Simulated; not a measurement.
# Pb3Ce, PBE: a self-consistent calculation at fixed positions

Program: an electronic-structure code (development build), plane waves with its own PAW datasets. The cell is strained, with displaced atoms. It was generated, and needn't be a real material.

## Input

Lengths are in Å, energies in eV and positions fractional. Keys for the starting density, mixing and convergence are left out.

```yaml
crystal:
  lattice:
    - [4.938453, 0.023447, 0.035675]
    - [0.023447, 4.814239, 0.007899]
    - [0.035675, 0.007899, 4.926846]
  atoms:
    - { symbol: Pb, position: [0.058071, 0.430589, 0.50571] }
    - { symbol: Pb, position: [0.490782, 0.99854, 0.506883] }
    - { symbol: Pb, position: [0.503359, 0.560783, 0.974076] }
    - { symbol: Ce, position: [0.002288, 0.994506, 0.95943] }
kpoints:
  mp_grid: { grid: [4, 4, 4], shift: [0.0, 0.0, 0.5] }
magnetization:
  spin_polarized: true
scf:
  occupations: { method: fermi_dirac }
hamiltonian:
  pseudopotentials: { kind: paw }
  xc: pbe
basis:
  ecutwfc: 420
```

## Result

- Free energy: -42295.6446 eV per cell, -10573.9111 eV per atom (its zero depends on the PAW datasets)
- Energy extrapolated to zero smearing: -42295.5362 eV per cell
- Valence electrons: 54
- k-points at the start of the run: 32
- Spin: collinear
- Total spin moment of the cell: about 1.0 μB

Electrons near each atom are the smooth valence density's integral over a sphere (radii in Å: Pb 1.40, Ce 1.40). The spheres may overlap, only waves up to 11 Å⁻¹ are summed, and the values aren't ionic charges. The spin moments are the program's own, from other spheres that don't overlap.

| Atom | Electrons | Spin moment, μB |
|---|---|---|
| Pb 1 | 12.11 | 0.01 |
| Pb 2 | 12.11 | 0.01 |
| Pb 3 | 12.09 | 0.01 |
| Ce 4 | 9.37 | 0.82 |

Long-wave Fourier components of the smooth valence density, as its integral over the cell times exp(-iG·r), in electrons:

| h k l | d, Å | Re | Im |
|---|---|---|---|
| 1 0 0 | 4.938 | -3.38 | -4.36 |
| 0 0 1 | 4.926 | -3.09 | 4.66 |
| 0 1 0 | 4.814 | -0.96 | -0.15 |
| 1 0 1 | 3.513 | -2.34 | 3.67 |
| 1 1 0 | 3.464 | -3.61 | -4.45 |
| 1 0 -1 | 3.463 | -2.62 | 3.64 |
| 0 1 1 | 3.449 | -3.67 | 7.11 |
| 0 1 -1 | 3.438 | -2.83 | 6.58 |
| 1 -1 0 | 3.431 | -0.96 | 8.40 |
| 1 1 1 | 2.850 | 25.0 | -0.11 |
| 1 -1 1 | 2.826 | 21.7 | -0.81 |
| 1 1 -1 | 2.817 | 23.7 | -3.19 |
| 1 -1 -1 | 2.805 | 22.5 | -4.04 |
| 2 0 0 | 2.469 | 19.2 | -3.64 |

This state isn't known to be the ground state. An open f shell has many self-consistent states, and a run often ends in a higher one.
